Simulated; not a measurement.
# O2Ag4Ba2Ga2H2Sn2, PBE: a self-consistent calculation at fixed positions

Program: an electronic-structure code (development build), plane waves with its own PAW datasets. The cell is a stack of two films. It was generated, and needn't be a real material.

## Input

Lengths are in Å, energies in eV and positions fractional. Keys for the starting density, mixing and convergence are left out.

```yaml
crystal:
  lattice:
    - [5.026658, 0.034773, -0.029737]
    - [-0.032218, -4.63553, 0.027593]
    - [-0.078125, -0.078241, 13.418933]
  atoms:
    - { symbol: O, position: [0.69392, 0.902177, 0.217432] }
    - { symbol: O, position: [0.187841, 0.39164, 0.041709] }
    - { symbol: Ag, position: [0.933803, 0.14821, 0.301174] }
    - { symbol: Ag, position: [0.459124, 0.14716, 0.139681] }
    - { symbol: Ag, position: [0.950483, 0.646426, 0.127441] }
    - { symbol: Ag, position: [0.454233, 0.657948, 0.303545] }
    - { symbol: Ba, position: [0.598779, 0.917811, 0.614522] }
    - { symbol: Ba, position: [0.576326, 0.443396, 0.921959] }
    - { symbol: Ga, position: [0.144067, 0.42644, 0.509266] }
    - { symbol: Ga, position: [0.146939, 0.916722, 0.824079] }
    - { symbol: H, position: [0.474266, 0.400167, 0.511169] }
    - { symbol: H, position: [0.459489, 0.909297, 0.824972] }
    - { symbol: Sn, position: [0.031298, 0.93922, 0.41223] }
    - { symbol: Sn, position: [0.023658, 0.420073, 0.721279] }
kpoints:
  mp_grid: { grid: [4, 4, 2], shift: [0.0, 0.0, 0.5] }
magnetization:
  spin_polarized: false
scf:
  occupations: { method: fermi_dirac }
  lower_state_search: "off"
hamiltonian:
  pseudopotentials: { kind: paw }
  xc: pbe
basis:
  ecutwfc: 420
```

## Result

- Free energy: -63032.1274 eV per cell, -4502.2948 eV per atom (its zero depends on the PAW datasets)
- Energy extrapolated to zero smearing: -63032.0456 eV per cell
- Valence electrons: 164
- k-points at the start of the run: 16
- Spin: not polarised

Electrons near each atom are the smooth valence density's integral over a sphere (radii in Å: O 0.95, Ag 1.40, Ba 1.40, Ga 1.40, H 0.66, Sn 1.40). The spheres may overlap, only waves up to 11 Å⁻¹ are summed, and the values aren't ionic charges.

| Atom | Electrons |
|---|---|
| O 1 | 5.73 |
| O 2 | 5.53 |
| Ag 3 | 19.30 |
| Ag 4 | 18.19 |
| Ag 5 | 18.06 |
| Ag 6 | 18.05 |
| Ba 7 | 7.37 |
| Ba 8 | 7.37 |
| Ga 9 | 12.07 |
| Ga 10 | 12.10 |
| H 11 | 0.65 |
| H 12 | 0.70 |
| Sn 13 | 13.88 |
| Sn 14 | 12.29 |

Long-wave Fourier components of the smooth valence density, as its integral over the cell times exp(-iG·r), in electrons:

| h k l | d, Å | Re | Im |
|---|---|---|---|
| 0 0 1 | 13.418 | -0.55 | -40.2 |
| 0 0 2 | 6.709 | -27.0 | -4.13 |
| 1 0 0 | 5.026 | 22.4 | -12.5 |
| 1 0 -1 | 4.725 | -23.7 | -4.60 |
| 1 0 1 | 4.689 | -1.48 | 10.6 |
| 0 1 0 | 4.635 | 0.58 | 0.37 |
| 0 0 3 | 4.473 | -11.1 | -9.72 |
| 0 1 1 | 4.397 | -1.02 | -10.3 |
| 0 1 -1 | 4.365 | -7.38 | 8.81 |
| 1 0 -2 | 4.045 | -7.36 | -18.9 |
| 1 0 2 | 4.000 | 7.71 | -2.06 |
| 0 1 2 | 3.834 | -21.5 | 5.90 |
| 0 1 -2 | 3.793 | -7.44 | -19.5 |
| 1 -1 0 | 3.431 | 0.57 | 11.1 |

This state isn't known to be the ground state.
